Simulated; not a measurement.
# LaO6Ba2Ru, PBEsol +U: a self-consistent calculation at fixed positions

Program: an electronic-structure code (development build), plane waves with its own PAW datasets. The cell is strained, with displaced atoms. It was generated, and needn't be a real material. It carries a charge of -1 e.

## Input

Lengths are in Å, energies in eV and positions fractional. Keys for the starting density, mixing and convergence are left out.

```yaml
crystal:
  lattice:
    - [3.171579, 2.985516, 4.374866]
    - [3.113978, -2.985972, 4.432454]
    - [6.040751, 0.060488, 0.20756]
  atoms:
    - { symbol: La, position: [0.522216, 0.482077, 0.980021] }
    - { symbol: O, position: [0.213211, 0.772269, 0.309278] }
    - { symbol: O, position: [0.768804, 0.278792, 0.69183] }
    - { symbol: O, position: [0.805594, 0.266096, 0.215619] }
    - { symbol: O, position: [0.196121, 0.72562, 0.799694] }
    - { symbol: Ba, position: [0.748559, 0.752906, 0.253861] }
    - { symbol: Ba, position: [0.229676, 0.21881, 0.763858] }
    - { symbol: Ru, position: [0.992145, 0.011406, 0.497257] }
    - { symbol: O, position: [0.242394, 0.175265, 0.299234] }
    - { symbol: O, position: [0.768685, 0.830359, 0.672876] }
kpoints:
  mp_grid: { grid: [4, 4, 4], shift: [0.0, 0.0, 0.0] }
magnetization:
  spin_polarized: false
scf:
  occupations: { method: fermi_dirac }
  lower_state_search: "off"
hamiltonian:
  pseudopotentials: { kind: paw }
  xc: pbesol
  hubbard:
    projectors: all-electron-ortho-atomic
    sites: [{ species: Ru, l: d, u: 4.68, j: 0.76 }]
total_charge: -1
basis:
  ecutwfc: 420
```

## Result

- Free energy: -27059.5595 eV per cell, -2705.9560 eV per atom (its zero depends on the PAW datasets)
- Energy extrapolated to zero smearing: -27059.4759 eV per cell
- Valence electrons: 84
- k-points at the start of the run: 36
- Spin: not polarised

Electrons near each atom are the smooth valence density's integral over a sphere (radii in Å: La 1.40, O 0.95, Ba 1.40, Ru 1.40). The spheres may overlap, only waves up to 11 Å⁻¹ are summed, and the values aren't ionic charges.

| Atom | Electrons |
|---|---|
| La 1 | 8.68 |
| O 2 | 5.73 |
| O 3 | 5.78 |
| O 4 | 5.69 |
| O 5 | 5.65 |
| Ba 6 | 7.42 |
| Ba 7 | 7.42 |
| Ru 8 | 16.82 |
| O 9 | 5.75 |
| O 10 | 5.77 |

Eigenvalues of the Hubbard occupation matrices (for one spin):

- Ru 8 4d: 0.40 0.45 0.58 0.82 0.96

Long-wave Fourier components of the smooth valence density, as the integral over the cell of the density times exp(-iG·r), in electrons:

| h k l | d, Å | Re | Im |
|---|---|---|---|
| 1 1 1 | 5.088 | -9.94 | 1.19 |
| 0 1 0 | 4.943 | 10.4 | -1.66 |
| 1 0 0 | 4.861 | 12.9 | 1.68 |
| 0 0 1 | 4.795 | -10.5 | 0.14 |
| 1 1 0 | 4.293 | 18.7 | -2.63 |
| 1 0 1 | 4.287 | -17.1 | -2.21 |
| 0 1 1 | 4.200 | -18.4 | -2.59 |
| 1 2 1 | 3.091 | -13.5 | -3.77 |
| 2 1 1 | 3.083 | -13.4 | -1.21 |
| 1 1 2 | 3.016 | 12.4 | 3.97 |
| 0 1 -1 | 2.986 | -14.4 | 1.27 |
| 1 -1 0 | 2.985 | 10.8 | -1.80 |
| 1 0 -1 | 2.921 | -11.3 | -0.92 |
| 2 2 1 | 2.651 | -6.16 | -0.05 |

This state isn't known to be the ground state.
